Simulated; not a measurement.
# C4La2B4P, PBE: a self-consistent calculation at fixed positions

Program: an electronic-structure code (development build), plane waves with its own PAW datasets. The cell is a crystal's, with a point defect. It was generated, and needn't be a real material.

## Input

Lengths are in Å, energies in eV and positions fractional. Keys for the starting density, mixing and convergence are left out.

```yaml
crystal:
  lattice:
    - [3.965723, 0.002788, -0.005769]
    - [0.002788, 3.934938, 0.011337]
    - [-0.01196, 0.023506, 8.260893]
  atoms:
    - { symbol: C, position: [0.203393, 0.489031, 0.257026] }
    - { symbol: C, position: [0.476087, 0.789933, 0.764] }
    - { symbol: C, position: [0.857185, 0.496199, 0.24584] }
    - { symbol: C, position: [0.476485, 0.158621, 0.746967] }
    - { symbol: La, position: [0.9951, 0.012016, 0.005728] }
    - { symbol: La, position: [0.963584, 0.998704, 0.488787] }
    - { symbol: B, position: [0.410322, 0.206135, 0.246437] }
    - { symbol: B, position: [0.208981, 0.43844, 0.759862] }
    - { symbol: B, position: [0.489039, 0.814549, 0.252171] }
    - { symbol: B, position: [0.763329, 0.506832, 0.731044] }
    - { symbol: P, position: [0.474236, 0.480004, 0.607319] }
kpoints:
  mp_grid: { grid: [5, 5, 2], shift: [0.5, 0.5, 0.5] }
magnetization:
  spin_polarized: false
scf:
  occupations: { method: fermi_dirac }
  lower_state_search: "off"
hamiltonian:
  pseudopotentials: { kind: paw }
  xc: pbe
basis:
  ecutwfc: 420
```

## Result

- Free energy: -14877.1226 eV per cell, -1352.4657 eV per atom (its zero depends on the PAW datasets)
- Energy extrapolated to zero smearing: -14877.0660 eV per cell
- Valence electrons: 55
- k-points at the start of the run: 25
- Spin: not polarised

Electrons near each atom are the smooth valence density's integral over a sphere (radii in Å: C 1.06, La 1.40, B 1.15, P 1.39). The spheres may overlap, only waves up to 11 Å⁻¹ are summed, and the values aren't ionic charges.

| Atom | Electrons |
|---|---|
| C 1 | 4.62 |
| C 2 | 4.43 |
| C 3 | 4.07 |
| C 4 | 4.58 |
| La 5 | 8.26 |
| La 6 | 8.36 |
| B 7 | 3.69 |
| B 8 | 3.95 |
| B 9 | 3.19 |
| B 10 | 3.97 |
| P 11 | 6.96 |

Long-wave Fourier components of the smooth valence density, as its integral over the cell times exp(-iG·r), in electrons:

| h k l | d, Å | Re | Im |
|---|---|---|---|
| 0 0 1 | 8.261 | -3.35 | 1.57 |
| 0 0 2 | 4.130 | -6.95 | -2.10 |
| 1 0 0 | 3.966 | 2.80 | -1.44 |
| 0 1 0 | 3.935 | 2.90 | -1.45 |
| 1 0 -1 | 3.579 | 2.32 | 5.10 |
| 1 0 1 | 3.571 | 1.38 | -6.90 |
| 0 1 1 | 3.560 | 2.18 | 0.81 |
| 0 1 -1 | 3.545 | 2.00 | -0.83 |
| 1 0 -2 | 2.865 | 10.7 | 1.27 |
| 0 1 2 | 2.857 | 10.6 | 2.30 |
| 1 0 2 | 2.857 | 11.5 | 4.16 |
| 0 1 -2 | 2.841 | 11.9 | -1.78 |
| 1 1 0 | 2.795 | 2.31 | 0.24 |
| 1 -1 0 | 2.791 | 4.67 | 1.52 |

This state isn't known to be the ground state.
